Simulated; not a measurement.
# GaN3, PBE: a self-consistent calculation at fixed positions

Program: an electronic-structure code (development build), plane waves with its own PAW datasets. The system is an isolated atom, molecule or cluster in a periodic box.

## Input

Lengths are in Å, energies in eV and positions fractional. Keys for the starting density, mixing and convergence are left out.

```yaml
crystal:
  lattice:
    - [10.906131, 0.0, 0.0]
    - [0.0, 12.133179, 0.0]
    - [0.0, 0.0, 11.2727]
  atoms:
    - { symbol: Ga, position: [0.482300453, 0.501897096, 0.5294137] }
    - { symbol: "N", position: [0.583903075, 0.501860384, 0.402566142] }
    - { symbol: "N", position: [0.444168683, 0.374016369, 0.597433858] }
    - { symbol: "N", position: [0.416096925, 0.625983631, 0.580677656] }
kpoints:
  mp_grid: { grid: [1, 1, 1], shift: [0.0, 0.0, 0.0] }
magnetization:
  spin_polarized: false
scf:
  occupations: { method: fermi_dirac }
  lower_state_search: "off"
hamiltonian:
  pseudopotentials: { kind: paw }
  xc: pbe
basis:
  ecutwfc: 420
```

## Result

- Free energy: -4919.7613 eV per cell, -1229.9403 eV per atom (its zero depends on the PAW datasets)
- Energy extrapolated to zero smearing: -4919.4417 eV per cell
- Valence electrons: 28
- k-points at the start of the run: 1
- Spin: not polarised

Electrons near each atom are the smooth valence density's integral over a sphere (radii in Å: Ga 1.40, N 1.02). The spheres may overlap, only waves up to 11 Å⁻¹ are summed, and the values aren't ionic charges.

| Atom | Electrons |
|---|---|
| Ga 1 | 13.34 |
| N 2 | 4.34 |
| N 3 | 4.37 |
| N 4 | 4.39 |

Long-wave Fourier components of the smooth valence density, as its integral over the cell times exp(-iG·r), in electrons:

| h k l | d, Å | Re | Im |
|---|---|---|---|
| 0 1 0 | 12.133 | -24.2 | 0.20 |
| 0 0 1 | 11.273 | -24.4 | 4.65 |
| 1 0 0 | 10.906 | -25.3 | -3.06 |
| 0 1 1 | 8.258 | 21.6 | -3.36 |
| 0 1 -1 | 8.258 | 21.0 | 2.60 |
| 1 1 0 | 8.111 | 22.5 | 1.81 |
| 1 -1 0 | 8.111 | 21.5 | 1.67 |
| 1 0 1 | 7.838 | 26.0 | -1.60 |
| 1 0 -1 | 7.838 | 18.4 | 7.16 |
| 1 1 1 | 6.584 | -23.5 | 1.53 |
| 1 1 -1 | 6.584 | -16.6 | -4.66 |
| 1 -1 1 | 6.584 | -21.6 | 0.92 |
| 1 -1 -1 | 6.584 | -16.3 | -4.56 |
| 0 2 0 | 6.067 | 15.7 | -0.38 |

This state isn't known to be the ground state.
